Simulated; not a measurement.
# As2Mn2O7, r2SCAN: a self-consistent calculation at fixed positions

Program: an electronic-structure code (development build), plane waves with its own PAW datasets. The cell matches entry 2104871 of the Crystallography Open Database, at 0.981 times its volume per atom.

## Input

Lengths are in Å, energies in eV and positions fractional. Keys for the starting density, mixing and convergence are left out.

```yaml
crystal:
  lattice:
    - [3.35135, 4.350336, 0.0]
    - [3.35135, -4.350336, 0.0]
    - [1.050538, 0.0, -4.652889]
  atoms:
    - { symbol: As, position: [0.77188, 0.77188, 0.4066] }
    - { symbol: As, position: [0.22812, 0.22812, 0.5934] }
    - { symbol: Mn, position: [0.69269, 0.30731, 0.0] }
    - { symbol: Mn, position: [0.30731, 0.69269, 0.0] }
    - { symbol: O, position: [0.6069, 0.6069, 0.7208] }
    - { symbol: O, position: [0.3931, 0.3931, 0.2792] }
    - { symbol: O, position: [0.0, 0.0, 0.5] }
    - { symbol: O, position: [0.6086, 0.926, 0.2164] }
    - { symbol: O, position: [0.074, 0.3914, 0.7836] }
    - { symbol: O, position: [0.3914, 0.074, 0.7836] }
    - { symbol: O, position: [0.926, 0.6086, 0.2164] }
kpoints:
  mp_grid: { grid: [4, 4, 4], shift: [0.0, 0.0, 0.0] }
magnetization:
  spin_polarized: false
scf:
  occupations: { method: cold, width: 0.2067 }
  lower_state_search: "off"
hamiltonian:
  pseudopotentials: { kind: paw }
  xc: r2scan
basis:
  ecutwfc: 500
```

## Result

- Free energy: -21508.9563 eV per cell, -1955.3597 eV per atom (its zero depends on the PAW datasets)
- Energy extrapolated to zero smearing: -21508.9671 eV per cell
- Valence electrons: 102
- k-points at the start of the run: 24
- Spin: not polarised

Electrons near each atom are the smooth valence density's integral over a sphere (radii in Å: As 1.40, Mn 1.40, O 0.95). The spheres may overlap, only waves up to 11 Å⁻¹ are summed, and the values aren't ionic charges.

| Atom | Electrons |
|---|---|
| As 1 | 17.12 |
| As 2 | 17.12 |
| Mn 3 | 14.17 |
| Mn 4 | 14.17 |
| O 5 | 5.85 |
| O 6 | 5.85 |
| O 7 | 6.02 |
| O 8 | 5.83 |
| O 9 | 5.83 |
| O 10 | 5.83 |
| O 11 | 5.83 |

Long-wave Fourier components of the smooth valence density, as its integral over the cell times exp(-iG·r), in electrons:

| h k l | d, Å | Re | Im |
|---|---|---|---|
| 1 0 0 | 5.227 | -7.52 | 0.00 |
| 0 1 0 | 5.227 | -7.52 | 0.00 |
| 0 0 1 | 4.653 | 2.11 | 0.00 |
| 1 -1 0 | 4.350 | 12.2 | 0.00 |
| 0 1 1 | 3.826 | 2.59 | 0.00 |
| 1 0 1 | 3.826 | 2.59 | 0.00 |
| 1 1 0 | 3.269 | -9.71 | 0.00 |
| 0 1 -1 | 3.206 | -28.2 | 0.00 |
| 1 0 -1 | 3.206 | -28.2 | 0.00 |
| 1 -1 1 | 3.178 | -40.7 | 0.00 |
| 1 -1 -1 | 3.178 | -40.7 | 0.00 |
| 1 1 1 | 3.004 | 43.1 | 0.00 |
| 2 -1 0 | 2.651 | 15.3 | 0.00 |
| 1 -2 0 | 2.651 | 15.3 | 0.00 |

This state isn't known to be the ground state.
